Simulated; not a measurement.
# EuS, PBE: a self-consistent calculation at fixed positions

Program: an electronic-structure code (development build), plane waves with its own PAW datasets. The cell is a known structure type with other elements put in, then strained and with its atoms displaced. It was generated, and needn't be a real material.

## Input

Lengths are in Å, energies in eV and positions fractional. Keys for the starting density, mixing and convergence are left out.

```yaml
crystal:
  lattice:
    - [0.00328, 2.937522, 2.981676]
    - [3.001244, -0.023499, 3.008455]
    - [2.973926, 2.936984, 0.003818]
  atoms:
    - { symbol: Eu, position: [0.013917, 0.995417, 0.002082] }
    - { symbol: S, position: [0.50327, 0.501177, 0.495505] }
kpoints:
  mp_grid: { grid: [5, 5, 5], shift: [0.5, 0.5, 0.5] }
magnetization:
  spin_polarized: false
scf:
  occupations: { method: fermi_dirac }
  lower_state_search: "off"
hamiltonian:
  pseudopotentials: { kind: paw }
  xc: pbe
basis:
  ecutwfc: 420
```

## Result

- Free energy: -9666.1247 eV per cell, -4833.0623 eV per atom (its zero depends on the PAW datasets)
- Energy extrapolated to zero smearing: -9665.6903 eV per cell
- Valence electrons: 23
- k-points at the start of the run: 63
- Spin: not polarised

Electrons near each atom are the smooth valence density's integral over a sphere (radii in Å: Eu 1.40, S 1.32). The spheres may overlap, only waves up to 11 Å⁻¹ are summed, and the values aren't ionic charges.

| Atom | Electrons |
|---|---|
| Eu 1 | 14.71 |
| S 2 | 5.34 |

Long-wave Fourier components of the smooth valence density, as its integral over the cell times exp(-iG·r), in electrons:

| h k l | d, Å | Re | Im |
|---|---|---|---|
| 0 1 0 | 3.466 | 7.51 | 0.34 |
| 1 1 1 | 3.429 | 7.45 | -0.78 |
| 1 0 0 | 3.425 | 7.43 | -0.88 |
| 0 0 1 | 3.424 | 7.47 | -0.24 |
| 1 1 0 | 2.993 | 12.3 | -0.64 |
| 0 1 1 | 2.986 | 12.3 | 0.21 |
| 1 0 1 | 2.949 | 12.0 | -0.93 |
| 1 2 1 | 2.125 | 7.56 | -0.29 |
| 0 1 -1 | 2.109 | 7.44 | 0.23 |
| 1 -1 0 | 2.107 | 7.39 | -0.76 |
| 1 0 -1 | 2.103 | 7.40 | -0.53 |
| 2 1 1 | 2.093 | 7.26 | -1.03 |
| 1 1 2 | 2.090 | 7.30 | -0.51 |
| 1 2 0 | 1.812 | 4.63 | -0.13 |

This state isn't known to be the ground state.
